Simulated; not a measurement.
# SnHfPd, LDA: a self-consistent calculation at fixed positions

Program: an electronic-structure code (development build), plane waves with its own PAW datasets. The cell is strained, with displaced atoms. It was generated, and needn't be a real material.

## Input

Lengths are in Å, energies in eV and positions fractional. Keys for the starting density, mixing and convergence are left out.

```yaml
crystal:
  lattice:
    - [-0.092923, 3.150114, 3.178793]
    - [3.103149, 0.009129, 3.076741]
    - [3.073062, 3.017975, 0.039216]
  atoms:
    - { symbol: Sn, position: [0.481141, 0.502277, 0.505459] }
    - { symbol: Hf, position: [0.993223, 0.009652, 0.998096] }
    - { symbol: Pd, position: [0.278004, 0.24185, 0.235011] }
kpoints:
  mp_grid: { grid: [5, 5, 5], shift: [0.5, 0.0, 0.5] }
magnetization:
  spin_polarized: false
scf:
  occupations: { method: fermi_dirac, width: 0.0324 }
  lower_state_search: "off"
hamiltonian:
  pseudopotentials: { kind: paw }
  xc: lda
basis:
  ecutwfc: 420
```

## Result

- Free energy: -28203.0950 eV per cell, -9401.0317 eV per atom (its zero depends on the PAW datasets)
- Energy extrapolated to zero smearing: -28203.0950 eV per cell
- Valence electrons: 58
- k-points at the start of the run: 63
- Spin: not polarised

Electrons near each atom are the smooth valence density's integral over a sphere (radii in Å: Sn 1.40, Hf 1.40, Pd 1.40). The spheres may overlap, only waves up to 11 Å⁻¹ are summed, and the values aren't ionic charges.

| Atom | Electrons |
|---|---|
| Sn 1 | 12.59 |
| Hf 2 | 24.03 |
| Pd 3 | 17.78 |

Long-wave Fourier components of the smooth valence density, as the integral over the cell of the density times exp(-iG·r), in electrons:

| h k l | d, Å | Re | Im |
|---|---|---|---|
| 1 0 0 | 3.714 | 7.65 | -13.5 |
| 1 1 1 | 3.570 | 10.3 | 12.4 |
| 0 1 0 | 3.555 | 10.5 | -14.1 |
| 0 0 1 | 3.508 | 11.0 | -12.4 |
| 0 1 1 | 3.132 | 14.4 | -3.02 |
| 1 1 0 | 3.105 | 14.3 | 2.03 |
| 1 0 1 | 3.075 | 14.1 | 2.63 |
| 1 -1 0 | 2.238 | 27.9 | 0.28 |
| 2 1 1 | 2.236 | 27.9 | -0.13 |
| 1 0 -1 | 2.226 | 27.7 | -0.94 |
| 1 2 1 | 2.185 | 27.4 | -0.40 |
| 1 1 2 | 2.153 | 27.0 | 0.79 |
| 0 1 -1 | 2.138 | 26.7 | -1.18 |
| 1 -1 -1 | 1.923 | 8.87 | 6.67 |

This state isn't known to be the ground state.
